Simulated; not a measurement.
# N4Be4Ca2, a composed functional: a self-consistent calculation at fixed positions

Program: an electronic-structure code (development build), plane waves with its own PAW datasets. The cell is a crystal's, with a point defect. It was generated, and needn't be a real material. It carries a charge of -1 e.

## Input

Lengths are in Å, energies in eV and positions fractional. Keys for the starting density, mixing and convergence are left out.

```yaml
crystal:
  lattice:
    - [-2.76493, 2.812373, 3.48917]
    - [2.745154, -2.825402, 3.483717]
    - [2.773473, 2.833945, -3.499703]
  atoms:
    - { symbol: "N", position: [0.349046, 0.797582, 0.12728] }
    - { symbol: Be, position: [0.837366, 0.665291, 0.476669] }
    - { symbol: "N", position: [0.665079, 0.18742, 0.835335] }
    - { symbol: "N", position: [0.155435, 0.292285, 0.486661] }
    - { symbol: "N", position: [0.858707, 0.369702, 0.241936] }
    - { symbol: Be, position: [0.401771, 0.163504, 0.527343] }
    - { symbol: Be, position: [0.136423, 0.630913, 0.76301] }
    - { symbol: Be, position: [0.642788, 0.900251, 0.524952] }
    - { symbol: Ca, position: [0.23548, 0.253989, 0.013711] }
    - { symbol: Ca, position: [0.778265, 0.794041, 0.031428] }
kpoints:
  mp_grid: { grid: [4, 4, 5], shift: [0.0, 0.5, 0.5] }
magnetization:
  spin_polarized: false
scf:
  occupations: { method: fermi_dirac, width: 0.0121 }
  lower_state_search: "off"
hamiltonian:
  pseudopotentials: { kind: paw }
  xc: { exchange: b88, correlation: pbe }
total_charge: -1
basis:
  ecutwfc: 420
```

## Result

- Free energy: -5545.7270 eV per cell, -554.5727 eV per atom (its zero depends on the PAW datasets)
- Energy extrapolated to zero smearing: -5545.7253 eV per cell
- Valence electrons: 49
- k-points at the start of the run: 40
- Spin: not polarised

Electrons near each atom are the smooth valence density's integral over a sphere (radii in Å: N 1.02, Be 1.31, Ca 1.40). The spheres may overlap, only waves up to 11 Å⁻¹ are summed, and the values aren't ionic charges.

| Atom | Electrons |
|---|---|
| N 1 | 5.03 |
| Be 2 | 3.51 |
| N 3 | 5.10 |
| N 4 | 5.01 |
| N 5 | 4.93 |
| Be 6 | 3.95 |
| Be 7 | 3.83 |
| Be 8 | 3.50 |
| Ca 9 | 8.68 |
| Ca 10 | 8.74 |

Long-wave Fourier components of the smooth valence density, as the integral over the cell of the density times exp(-iG·r), in electrons:

| h k l | d, Å | Re | Im |
|---|---|---|---|
| 0 1 -1 | 4.396 | 0.47 | 1.12 |
| 1 0 0 | 4.380 | 2.12 | 0.27 |
| 1 0 -1 | 4.339 | -1.22 | 4.04 |
| 0 1 0 | 4.315 | 0.90 | -5.30 |
| 0 0 1 | 3.953 | 11.5 | -4.42 |
| 1 -1 0 | 3.941 | 4.29 | 4.02 |
| 1 1 -1 | 3.486 | 6.09 | 0.56 |
| 1 -1 1 | 2.823 | 5.19 | 0.04 |
| 1 -1 -1 | 2.759 | 2.55 | -0.72 |
| 1 1 -2 | 2.623 | -10.7 | 0.29 |
| 2 0 -1 | 2.613 | -17.1 | 2.38 |
| 0 2 -1 | 2.609 | -15.9 | 0.33 |
| 1 1 0 | 2.606 | -9.46 | -1.18 |
| 0 1 -2 | 2.372 | -3.87 | 0.71 |

This state isn't known to be the ground state.
